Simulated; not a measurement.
# Hf3Au3Pr3, PBE: a self-consistent calculation at fixed positions

Program: an electronic-structure code (development build), plane waves with its own PAW datasets. The cell is a known structure type with other elements put in, then strained and with its atoms displaced. It was generated, and needn't be a real material.

## Input

Lengths are in Å, energies in eV and positions fractional. Keys for the starting density, mixing and convergence are left out.

```yaml
crystal:
  lattice:
    - [3.750827, 6.611186, 0.000812]
    - [-3.886857, 6.689722, -0.041627]
    - [0.02245, -0.012466, 4.088461]
  atoms:
    - { symbol: Hf, position: [0.746974, 0.228667, 0.53332] }
    - { symbol: Hf, position: [0.233175, 0.011394, 0.499432] }
    - { symbol: Hf, position: [0.998777, 0.764179, 0.509005] }
    - { symbol: Au, position: [0.014105, 0.014061, 0.014792] }
    - { symbol: Pr, position: [0.402852, 0.593285, 0.991012] }
    - { symbol: Pr, position: [0.587682, 0.009632, 0.995434] }
    - { symbol: Pr, position: [0.011384, 0.388633, 0.998823] }
    - { symbol: Au, position: [0.657721, 0.672036, 0.511193] }
    - { symbol: Au, position: [0.321881, 0.343417, 0.507929] }
kpoints:
  mp_grid: { grid: [3, 3, 5], shift: [0.5, 0.0, 0.0] }
magnetization:
  spin_polarized: false
scf:
  occupations: { method: fermi_dirac }
  lower_state_search: "off"
hamiltonian:
  pseudopotentials: { kind: paw }
  xc: pbe
basis:
  ecutwfc: 420
```

## Result

- Free energy: -107416.5857 eV per cell, -11935.1762 eV per atom (its zero depends on the PAW datasets)
- Energy extrapolated to zero smearing: -107415.9100 eV per cell
- Valence electrons: 174
- k-points at the start of the run: 23
- Spin: not polarised

Electrons near each atom are the smooth valence density's integral over a sphere (radii in Å: Hf 1.40, Au 1.40, Pr 1.40). The spheres may overlap, only waves up to 11 Å⁻¹ are summed, and the values aren't ionic charges.

| Atom | Electrons |
|---|---|
| Hf 1 | 24.01 |
| Hf 2 | 24.11 |
| Hf 3 | 23.94 |
| Au 4 | 18.30 |
| Pr 5 | 10.50 |
| Pr 6 | 10.52 |
| Pr 7 | 10.53 |
| Au 8 | 17.93 |
| Au 9 | 18.04 |

Long-wave Fourier components of the smooth valence density, as its integral over the cell times exp(-iG·r), in electrons:

| h k l | d, Å | Re | Im |
|---|---|---|---|
| 0 1 0 | 6.681 | 21.9 | -3.87 |
| 1 1 0 | 6.649 | 19.3 | 0.39 |
| 1 0 0 | 6.564 | 18.6 | -3.56 |
| 0 0 1 | 4.088 | -51.7 | 6.51 |
| 1 2 0 | 3.868 | 16.3 | -24.2 |
| 1 -1 0 | 3.818 | 18.1 | -18.1 |
| 2 1 0 | 3.800 | 10.2 | 19.8 |
| 0 1 -1 | 3.507 | -3.01 | -0.35 |
| 1 1 -1 | 3.492 | 2.84 | -6.96 |
| 1 0 1 | 3.480 | -3.40 | -2.44 |
| 1 1 1 | 3.473 | -0.79 | -2.57 |
| 0 1 1 | 3.468 | 1.56 | -3.58 |
| 1 0 -1 | 3.460 | 4.98 | 0.47 |
| 0 2 0 | 3.341 | -7.26 | -5.75 |

This state isn't known to be the ground state.
